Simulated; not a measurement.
# LaO3Mn, a composed functional: a self-consistent calculation at fixed positions

Program: an electronic-structure code (development build), plane waves with its own PAW datasets. The cell is strained, with displaced atoms. It was generated, and needn't be a real material.

## Input

Lengths are in Å, energies in eV and positions fractional. Keys for the starting density, mixing and convergence are left out.

```yaml
crystal:
  lattice:
    - [3.84303, -0.017662, 0.004996]
    - [-0.017662, 3.887486, -0.042402]
    - [0.004996, -0.042402, 3.821332]
  atoms:
    - { symbol: La, position: [0.96484, 0.976409, 0.960834], spin: 0.0 }
    - { symbol: O, position: [0.476361, 0.467693, 0.968004], spin: 0.0 }
    - { symbol: O, position: [0.015897, 0.553986, 0.461058], spin: 0.0 }
    - { symbol: O, position: [0.475194, 0.043435, 0.490411], spin: 0.0 }
    - { symbol: Mn, position: [0.581066, 0.484195, 0.575868], spin: 4.5 }
kpoints:
  mp_grid: { grid: [5, 5, 5], shift: [0, 0, 0] }
magnetization:
  spin_polarized: true
scf:
  occupations: { method: methfessel_paxton, width: 0.0145 }
hamiltonian:
  pseudopotentials: { kind: paw }
  xc: { exchange: pbe, correlation: pbe, exx: { coeff: 0.225 } }
basis:
  ecutwfc: 420
```

## Result

- Free energy: -11855.4906 eV per cell, -2371.0981 eV per atom (its zero depends on the PAW datasets)
- Energy extrapolated to zero smearing: -11855.4906 eV per cell
- Valence electrons: 44
- k-points at the start of the run: 63
- Spin: collinear
- Total spin moment of the cell: about 2.0 μB

Electrons near each atom are the smooth valence density's integral over a sphere (radii in Å: La 1.40, O 0.95, Mn 1.40). The spheres may overlap, only waves up to 11 Å⁻¹ are summed, and the values aren't ionic charges. The spin moments are the program's own, from other spheres that don't overlap.

| Atom | Electrons | Spin moment, μB |
|---|---|---|
| La 1 | 8.14 | 0.00 |
| O 2 | 5.97 | 0.09 |
| O 3 | 5.81 | 0.03 |
| O 4 | 5.76 | -0.01 |
| Mn 5 | 17.00 | 1.38 |

Long-wave Fourier components of the smooth valence density, as the integral over the cell of the density times exp(-iG·r), in electrons:

| h k l | d, Å | Re | Im |
|---|---|---|---|
| 0 1 0 | 3.887 | -10.9 | -1.02 |
| 1 0 0 | 3.843 | -9.68 | 4.91 |
| 0 0 1 | 3.821 | -10.0 | 6.24 |
| 0 1 -1 | 2.755 | 6.83 | 4.05 |
| 1 -1 0 | 2.745 | 7.56 | -8.37 |
| 1 1 0 | 2.720 | 7.92 | 1.09 |
| 1 0 1 | 2.713 | 4.14 | -7.75 |
| 1 0 -1 | 2.706 | 9.05 | 1.66 |
| 0 1 1 | 2.695 | 8.18 | -3.49 |
| 1 -1 1 | 2.248 | 7.94 | 11.9 |
| 1 1 -1 | 2.230 | 3.31 | -2.67 |
| 1 -1 -1 | 2.211 | 3.85 | 1.12 |
| 1 1 1 | 2.202 | 6.25 | 8.56 |
| 0 2 0 | 1.943 | 15.6 | -0.42 |

A later search on this cell and these settings reached a state 44 meV per atom lower, so the state above isn't the ground state.
